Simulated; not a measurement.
# Ni2Mn4O8, PBE +U: a self-consistent calculation at fixed positions

Program: an electronic-structure code (development build), plane waves with its own PAW datasets. The cell is a known structure type with other elements put in, at an estimated volume. It was generated, and needn't be a real material.

## Input

Lengths are in Å, energies in eV and positions fractional. Keys for the starting density, mixing and convergence are left out.

```yaml
crystal:
  lattice:
    - [0.0, 3.99354913, 3.99354913]
    - [3.99354913, 0.0, 3.99354913]
    - [3.99354913, 3.99354913, 0.0]
  atoms:
    - { symbol: Ni, position: [0.125, 0.125, 0.125], spin: 2.0 }
    - { symbol: Ni, position: [0.875, 0.875, 0.875], spin: 2.0 }
    - { symbol: Mn, position: [0.5, 0.5, 0.5], spin: 4.5 }
    - { symbol: Mn, position: [0.0, 0.5, 0.5], spin: -4.5 }
    - { symbol: Mn, position: [0.5, 0.5, 0.0], spin: -4.5 }
    - { symbol: Mn, position: [0.5, 0.0, 0.5], spin: -4.5 }
    - { symbol: O, position: [0.2654, 0.2654, 0.2654] }
    - { symbol: O, position: [0.2962, 0.7346, 0.7346] }
    - { symbol: O, position: [0.2654, 0.2654, 0.7038] }
    - { symbol: O, position: [0.7346, 0.2962, 0.7346] }
    - { symbol: O, position: [0.7038, 0.2654, 0.2654] }
    - { symbol: O, position: [0.7346, 0.7346, 0.7346] }
    - { symbol: O, position: [0.2654, 0.7038, 0.2654] }
    - { symbol: O, position: [0.7346, 0.7346, 0.2962] }
kpoints:
  mp_grid: { grid: [4, 4, 4], shift: [0.0, 0.0, 0.0] }
magnetization:
  spin_polarized: true
scf:
  occupations: { method: fermi_dirac, width: 0.0113 }
hamiltonian:
  pseudopotentials: { kind: paw }
  xc: pbe
  hubbard:
    projectors: all-electron-ortho-atomic
    sites: [{ species: Mn, l: d, u_eff: 3.57 }]
total_charge: 2
basis:
  ecutwfc: 420
```

## Result

- Free energy: -31831.7065 eV per cell, -2273.6933 eV per atom (its zero depends on the PAW datasets)
- Energy extrapolated to zero smearing: -31831.7039 eV per cell
- Valence electrons: 142
- k-points at the start of the run: 13
- Spin: collinear
- Total spin moment of the cell: about -10.0 μB

Electrons near each atom are the smooth valence density's integral over a sphere (radii in Å: Ni 1.38, Mn 1.40, O 0.95). The spheres may overlap, only waves up to 11 Å⁻¹ are summed, and the values aren't ionic charges. The spin moments are the program's own, from other spheres that don't overlap.

| Atom | Electrons | Spin moment, μB |
|---|---|---|
| Ni 1 | 17.74 | 1.41 |
| Ni 2 | 17.74 | 1.41 |
| Mn 3 | 16.00 | -2.96 |
| Mn 4 | 16.00 | -2.96 |
| Mn 5 | 16.00 | -2.96 |
| Mn 6 | 16.00 | -2.96 |
| O 7 | 5.80 | 0.12 |
| O 8 | 5.80 | 0.12 |
| O 9 | 5.80 | 0.12 |
| O 10 | 5.80 | 0.12 |
| O 11 | 5.80 | 0.12 |
| O 12 | 5.80 | 0.12 |
| O 13 | 5.80 | 0.12 |
| O 14 | 5.80 | 0.12 |

Long-wave Fourier components of the smooth valence density, as its integral over the cell times exp(-iG·r), in electrons:

| h k l | d, Å | Re | Im |
|---|---|---|---|
| 0 0 1 | 4.611 | -8.76 | 0.00 |
| 0 1 0 | 4.611 | -8.76 | 0.00 |
| 1 0 0 | 4.611 | -8.76 | 0.00 |
| 1 1 1 | 4.611 | 8.76 | 0.00 |
| 1 2 1 | 2.824 | -27.4 | 0.00 |
| 2 1 1 | 2.824 | -27.4 | 0.00 |
| 0 1 -1 | 2.824 | 27.4 | 0.00 |
| 1 0 -1 | 2.824 | 27.4 | 0.00 |
| 1 1 2 | 2.824 | -27.4 | 0.00 |
| 1 -1 0 | 2.824 | 27.4 | 0.00 |
| 0 1 2 | 2.408 | -33.0 | 0.00 |
| 0 2 1 | 2.408 | -33.0 | 0.00 |
| 1 0 2 | 2.408 | -33.0 | 0.00 |
| 1 1 -1 | 2.408 | 33.0 | 0.00 |

This state isn't known to be the ground state.
